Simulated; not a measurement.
# HgSnCu2S4, PBE: a self-consistent calculation at fixed positions

Program: an electronic-structure code (development build), plane waves with its own PAW datasets. The cell is strained, with displaced atoms. It was generated, and needn't be a real material.

## Input

Lengths are in Å, energies in eV and positions fractional. Keys for the starting density, mixing and convergence are left out.

```yaml
crystal:
  lattice:
    - [0.005764, 5.650207, 0.000801]
    - [5.617995, 0.005764, 0.010959]
    - [2.801215, 2.827206, -5.526638]
  atoms:
    - { symbol: Hg, position: [0.997557, 0.002046, 0.99685] }
    - { symbol: Sn, position: [0.497279, 0.496128, 0.005615] }
    - { symbol: Cu, position: [0.242372, 0.752268, 0.497288] }
    - { symbol: Cu, position: [0.74701, 0.245206, 0.505264] }
    - { symbol: S, position: [0.603308, 0.604119, 0.276542] }
    - { symbol: S, position: [0.397586, 0.876092, 0.727478] }
    - { symbol: S, position: [0.116802, 0.123231, 0.27155] }
    - { symbol: S, position: [0.873801, 0.399513, 0.734704] }
kpoints:
  mp_grid: { grid: [4, 4, 3], shift: [0.0, 0.5, 0.0] }
magnetization:
  spin_polarized: true
scf:
  occupations: { method: fermi_dirac, width: 0.0408 }
hamiltonian:
  pseudopotentials: { kind: paw }
  xc: pbe
basis:
  ecutwfc: 420
```

## Result

- Free energy: -36698.5537 eV per cell, -4587.3192 eV per atom (its zero depends on the PAW datasets)
- Energy extrapolated to zero smearing: -36698.5537 eV per cell
- Valence electrons: 96
- k-points at the start of the run: 24
- Spin: collinear, with every site's spin moment under 0.01 μB

Electrons near each atom are the smooth valence density's integral over a sphere (radii in Å: Hg 1.40, Sn 1.40, Cu 1.40, S 1.32). The spheres may overlap, only waves up to 11 Å⁻¹ are summed, and the values aren't ionic charges.

| Atom | Electrons |
|---|---|
| Hg 1 | 18.58 |
| Sn 2 | 12.33 |
| Cu 3 | 18.56 |
| Cu 4 | 18.55 |
| S 5 | 5.38 |
| S 6 | 5.38 |
| S 7 | 5.40 |
| S 8 | 5.41 |

Long-wave Fourier components of the smooth valence density, as its integral over the cell times exp(-iG·r), in electrons:

| h k l | d, Å | Re | Im |
|---|---|---|---|
| 0 0 1 | 5.532 | -8.73 | 0.26 |
| 1 0 0 | 5.033 | 5.37 | 0.29 |
| 1 0 1 | 5.032 | 3.73 | 0.58 |
| 0 1 0 | 5.017 | 5.54 | -0.37 |
| 0 1 1 | 5.002 | 4.81 | -0.09 |
| 1 1 1 | 3.988 | -7.46 | -1.01 |
| 1 -1 0 | 3.980 | -7.40 | -0.40 |
| 1 1 0 | 3.240 | 52.0 | -10.0 |
| 1 -1 1 | 3.235 | 51.8 | -10.9 |
| 1 1 2 | 3.231 | 52.1 | 12.8 |
| 1 -1 -1 | 3.227 | 51.4 | 12.9 |
| 1 0 -1 | 3.089 | 5.60 | -0.34 |
| 0 1 -1 | 3.089 | 3.75 | -1.00 |
| 1 0 2 | 3.088 | 6.65 | 1.12 |

This state isn't known to be the ground state.
